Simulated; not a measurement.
# Bi6Cl6O6, PBE: a self-consistent calculation at fixed positions

Program: an electronic-structure code (development build), plane waves with its own PAW datasets. The cell is a slab in vacuum. It was generated, and needn't be a real material.

## Input

Lengths are in Å, energies in eV and positions fractional. Keys for the starting density, mixing and convergence are left out.

```yaml
crystal:
  lattice:
    - [3.888804, 0.0, 0.0]
    - [-0.015249, 7.393478, 0.0]
    - [0.0, 0.0, 21.798946]
  atoms:
    - { symbol: Bi, position: [0.295248, 0.319187, 0.036396] }
    - { symbol: Bi, position: [0.320319, 0.321211, 0.218687] }
    - { symbol: Bi, position: [0.251135, 0.325469, 0.402605] }
    - { symbol: Bi, position: [0.746984, 0.702043, 0.136936] }
    - { symbol: Bi, position: [0.74866, 0.665806, 0.313996] }
    - { symbol: Bi, position: [0.713073, 0.663533, 0.486645] }
    - { symbol: Cl, position: [0.67115, 0.14983, 0.143532] }
    - { symbol: Cl, position: [0.801587, 0.129173, 0.309602] }
    - { symbol: Cl, position: [0.843877, 0.118492, 0.502565] }
    - { symbol: Cl, position: [0.181608, 0.865483, 0.041398] }
    - { symbol: Cl, position: [0.213958, 0.845454, 0.24339] }
    - { symbol: Cl, position: [0.237128, 0.874747, 0.410427] }
    - { symbol: O, position: [0.300589, 0.482783, 0.136293] }
    - { symbol: O, position: [0.344631, 0.481524, 0.293643] }
    - { symbol: O, position: [0.280587, 0.513696, 0.493842] }
    - { symbol: O, position: [0.704701, 0.508995, 0.037428] }
    - { symbol: O, position: [0.751721, 0.499642, 0.213914] }
    - { symbol: O, position: [0.707918, 0.49602, 0.404507] }
kpoints:
  mp_grid: { grid: [5, 3, 1], shift: [0.5, 0.0, 0.0] }
magnetization:
  spin_polarized: false
scf:
  occupations: { method: cold, width: 0.0877 }
  lower_state_search: "off"
hamiltonian:
  pseudopotentials: { kind: paw }
  xc: pbe
basis:
  ecutwfc: 420
```

## Result

- Free energy: -84261.4881 eV per cell, -4681.1938 eV per atom (its zero depends on the PAW datasets)
- Energy extrapolated to zero smearing: -84261.4881 eV per cell
- Valence electrons: 168
- k-points at the start of the run: 8
- Spin: not polarised

Electrons near each atom are the smooth valence density's integral over a sphere (radii in Å: Bi 1.40, Cl 1.28, O 0.95). The spheres may overlap, only waves up to 11 Å⁻¹ are summed, and the values aren't ionic charges.

| Atom | Electrons |
|---|---|
| Bi 1 | 12.54 |
| Bi 2 | 12.99 |
| Bi 3 | 12.51 |
| Bi 4 | 12.48 |
| Bi 5 | 12.63 |
| Bi 6 | 12.75 |
| Cl 7 | 6.27 |
| Cl 8 | 6.20 |
| Cl 9 | 6.12 |
| Cl 10 | 6.14 |
| Cl 11 | 6.23 |
| Cl 12 | 6.17 |
| O 13 | 5.59 |
| O 14 | 5.73 |
| O 15 | 5.64 |
| O 16 | 5.50 |
| O 17 | 5.67 |
| O 18 | 5.70 |

Long-wave Fourier components of the smooth valence density, as the integral over the cell of the density times exp(-iG·r), in electrons:

| h k l | d, Å | Re | Im |
|---|---|---|---|
| 0 0 1 | 21.799 | -11.2 | -97.5 |
| 0 0 2 | 10.899 | 10.8 | -2.00 |
| 0 1 0 | 7.394 | -43.8 | -0.55 |
| 0 0 3 | 7.266 | -11.4 | -24.2 |
| 0 1 1 | 7.002 | 2.24 | 18.3 |
| 0 1 -1 | 7.002 | 3.64 | -33.7 |
| 0 1 2 | 6.119 | -2.47 | 0.29 |
| 0 1 -2 | 6.119 | -2.44 | 0.42 |
| 0 0 4 | 5.450 | 17.4 | 0.00 |
| 0 1 3 | 5.182 | 3.70 | -0.62 |
| 0 1 -3 | 5.182 | 4.43 | -14.1 |
| 0 1 4 | 4.387 | 0.04 | -5.33 |
| 0 1 -4 | 4.387 | -11.4 | 1.46 |
| 0 0 5 | 4.360 | -4.14 | -16.3 |

This state isn't known to be the ground state.
